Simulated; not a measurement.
# CrInSr2O6, r2SCAN +U: a self-consistent calculation at fixed positions

Program: an electronic-structure code (development build), plane waves with its own PAW datasets. The cell is a known structure type with other elements put in, at an estimated volume. It was generated, and needn't be a real material.

## Input

Lengths are in Å, energies in eV and positions fractional. Keys for the starting density, mixing and convergence are left out.

```yaml
crystal:
  lattice:
    - [0.0, 4.05270813, 4.05270813]
    - [4.05270813, 0.0, 4.05270813]
    - [4.05270813, 4.05270813, 0.0]
  atoms:
    - { symbol: Cr, position: [0.0, 0.0, 0.0], spin: 1.0 }
    - { symbol: In, position: [0.5, 0.5, 0.5] }
    - { symbol: Sr, position: [0.25, 0.25, 0.25] }
    - { symbol: Sr, position: [0.75, 0.75, 0.75] }
    - { symbol: O, position: [0.766488472, 0.233511528, 0.233511528] }
    - { symbol: O, position: [0.233511528, 0.766488472, 0.766488472] }
    - { symbol: O, position: [0.233511528, 0.766488472, 0.233511528] }
    - { symbol: O, position: [0.766488472, 0.233511528, 0.766488472] }
    - { symbol: O, position: [0.233511528, 0.233511528, 0.766488472] }
    - { symbol: O, position: [0.766488472, 0.766488472, 0.233511528] }
kpoints:
  mp_grid: { grid: [4, 4, 4], shift: [0.0, 0.0, 0.0] }
magnetization:
  spin_polarized: true
scf:
  occupations: { method: gaussian, width: 0.013 }
hamiltonian:
  pseudopotentials: { kind: paw }
  xc: r2scan
  hubbard:
    projectors: all-electron-ortho-atomic
    sites: [{ species: Cr, l: d, u_eff: 5.05 }]
basis:
  ecutwfc: 500
```

## Result

- Free energy: -19519.6135 eV per cell, -1951.9614 eV per atom (its zero depends on the PAW datasets)
- Energy extrapolated to zero smearing: -19519.6127 eV per cell
- Valence electrons: 83
- k-points at the start of the run: 36 (the crystal's symmetry wasn't imposed)
- Spin: collinear
- Total spin moment of the cell: about 1.0 μB

Electrons near each atom are the smooth valence density's integral over a sphere (radii in Å: Cr 1.40, In 1.40, Sr 1.40, O 0.95). The spheres may overlap, only waves up to 11 Å⁻¹ are summed, and the values aren't ionic charges. The spin moments are the program's own, from other spheres that don't overlap.

| Atom | Electrons | Spin moment, μB |
|---|---|---|
| Cr 1 | 14.71 | 1.82 |
| In 2 | 11.64 | 0.00 |
| Sr 3 | 7.97 | 0.01 |
| Sr 4 | 7.97 | 0.01 |
| O 5 | 5.69 | -0.19 |
| O 6 | 5.69 | -0.19 |
| O 7 | 5.69 | -0.19 |
| O 8 | 5.69 | -0.19 |
| O 9 | 5.69 | -0.19 |
| O 10 | 5.69 | -0.19 |

Eigenvalues of the Hubbard occupation matrices (spin up; spin down):

- Cr 1 3d: 0.35 0.42 0.42 0.96 0.96; 0.12 0.12 0.15 0.31 0.31

Long-wave Fourier components of the smooth valence density, as its integral over the cell times exp(-iG·r), in electrons:

| h k l | d, Å | Re | Im |
|---|---|---|---|
| 0 0 1 | 4.680 | 4.78 | 0.00 |
| 0 1 0 | 4.680 | 4.80 | 0.00 |
| 1 0 0 | 4.680 | 4.78 | 0.00 |
| 1 1 1 | 4.680 | 4.78 | 0.00 |
| 0 1 1 | 4.053 | 18.2 | 0.00 |
| 1 0 1 | 4.053 | 18.2 | 0.00 |
| 1 1 0 | 4.053 | 18.2 | 0.00 |
| 0 1 -1 | 2.866 | 16.4 | 0.00 |
| 1 0 -1 | 2.866 | 16.3 | 0.00 |
| 1 1 2 | 2.866 | 16.3 | 0.00 |
| 1 2 1 | 2.866 | 16.4 | 0.00 |
| 1 -1 0 | 2.866 | 16.4 | 0.00 |
| 2 1 1 | 2.866 | 16.3 | 0.00 |
| 0 1 2 | 2.444 | 0.84 | 0.00 |

This state isn't known to be the ground state.
